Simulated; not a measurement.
# Zr4Pd12, PBE: a self-consistent calculation at fixed positions

Program: an electronic-structure code (development build), plane waves with its own PAW datasets. The cell is strained, with displaced atoms. It was generated, and needn't be a real material.

## Input

Lengths are in Å, energies in eV and positions fractional. Keys for the starting density, mixing and convergence are left out.

```yaml
crystal:
  lattice:
    - [2.970678, 4.994949, -0.007877]
    - [-2.788633, 4.889846, -0.010144]
    - [0.00373, -0.017122, 9.441014]
  atoms:
    - { symbol: Zr, position: [0.974137, 0.973755, 0.014674] }
    - { symbol: Zr, position: [0.008611, 0.009324, 0.521797] }
    - { symbol: Zr, position: [0.33819, 0.335711, 0.224554] }
    - { symbol: Zr, position: [0.695873, 0.690698, 0.765758] }
    - { symbol: Pd, position: [0.798142, 0.858061, 0.233521] }
    - { symbol: Pd, position: [0.133928, 0.705041, 0.753153] }
    - { symbol: Pd, position: [0.297852, 0.851668, 0.238781] }
    - { symbol: Pd, position: [0.20112, 0.167174, 0.772466] }
    - { symbol: Pd, position: [0.829749, 0.306421, 0.262951] }
    - { symbol: Pd, position: [0.67523, 0.163667, 0.765724] }
    - { symbol: Pd, position: [0.492671, 0.46518, 0.999338] }
    - { symbol: Pd, position: [0.493387, 0.013826, 0.496873] }
    - { symbol: Pd, position: [0.998725, 0.509477, 0.988058] }
    - { symbol: Pd, position: [0.508295, 0.454695, 0.503715] }
    - { symbol: Pd, position: [0.499055, 0.000257, 0.994767] }
    - { symbol: Pd, position: [0.020453, 0.489653, 0.488627] }
kpoints:
  mp_grid: { grid: [4, 4, 2], shift: [0.0, 0.0, 0.5] }
magnetization:
  spin_polarized: false
scf:
  occupations: { method: fermi_dirac }
  lower_state_search: "off"
hamiltonian:
  pseudopotentials: { kind: paw }
  xc: pbe
basis:
  ecutwfc: 420
```

## Result

- Free energy: -100419.6688 eV per cell, -6276.2293 eV per atom (its zero depends on the PAW datasets)
- Energy extrapolated to zero smearing: -100419.6092 eV per cell
- Valence electrons: 264
- k-points at the start of the run: 16
- Spin: not polarised

Electrons near each atom are the smooth valence density's integral over a sphere (radii in Å: Zr 1.40, Pd 1.40). The spheres may overlap, only waves up to 11 Å⁻¹ are summed, and the values aren't ionic charges.

| Atom | Electrons |
|---|---|
| Zr 1 | 10.21 |
| Zr 2 | 9.98 |
| Zr 3 | 10.08 |
| Zr 4 | 10.10 |
| Pd 5 | 17.43 |
| Pd 6 | 17.47 |
| Pd 7 | 17.35 |
| Pd 8 | 17.39 |
| Pd 9 | 17.37 |
| Pd 10 | 17.48 |
| Pd 11 | 17.47 |
| Pd 12 | 17.32 |
| Pd 13 | 17.52 |
| Pd 14 | 17.32 |
| Pd 15 | 17.59 |
| Pd 16 | 17.29 |

Long-wave Fourier components of the smooth valence density, as the integral over the cell of the density times exp(-iG·r), in electrons:

| h k l | d, Å | Re | Im |
|---|---|---|---|
| 0 0 1 | 9.441 | 8.89 | 1.25 |
| 1 0 0 | 5.055 | -5.24 | 0.45 |
| 1 1 0 | 4.940 | -8.46 | 17.3 |
| 0 1 0 | 4.896 | 4.98 | -9.19 |
| 0 0 2 | 4.721 | 1.32 | 5.30 |
| 1 0 -1 | 4.458 | -10.8 | -0.91 |
| 1 0 1 | 4.454 | 8.56 | 3.06 |
| 1 1 -1 | 4.383 | 8.63 | 11.5 |
| 1 1 1 | 4.370 | -14.8 | -1.29 |
| 0 1 -1 | 4.351 | -3.24 | 6.60 |
| 0 1 1 | 4.342 | 8.21 | 5.08 |
| 1 0 -2 | 3.452 | -17.8 | -4.51 |
| 1 0 2 | 3.448 | -22.2 | -1.42 |
| 1 1 -2 | 3.419 | -24.5 | 12.9 |

This state isn't known to be the ground state.
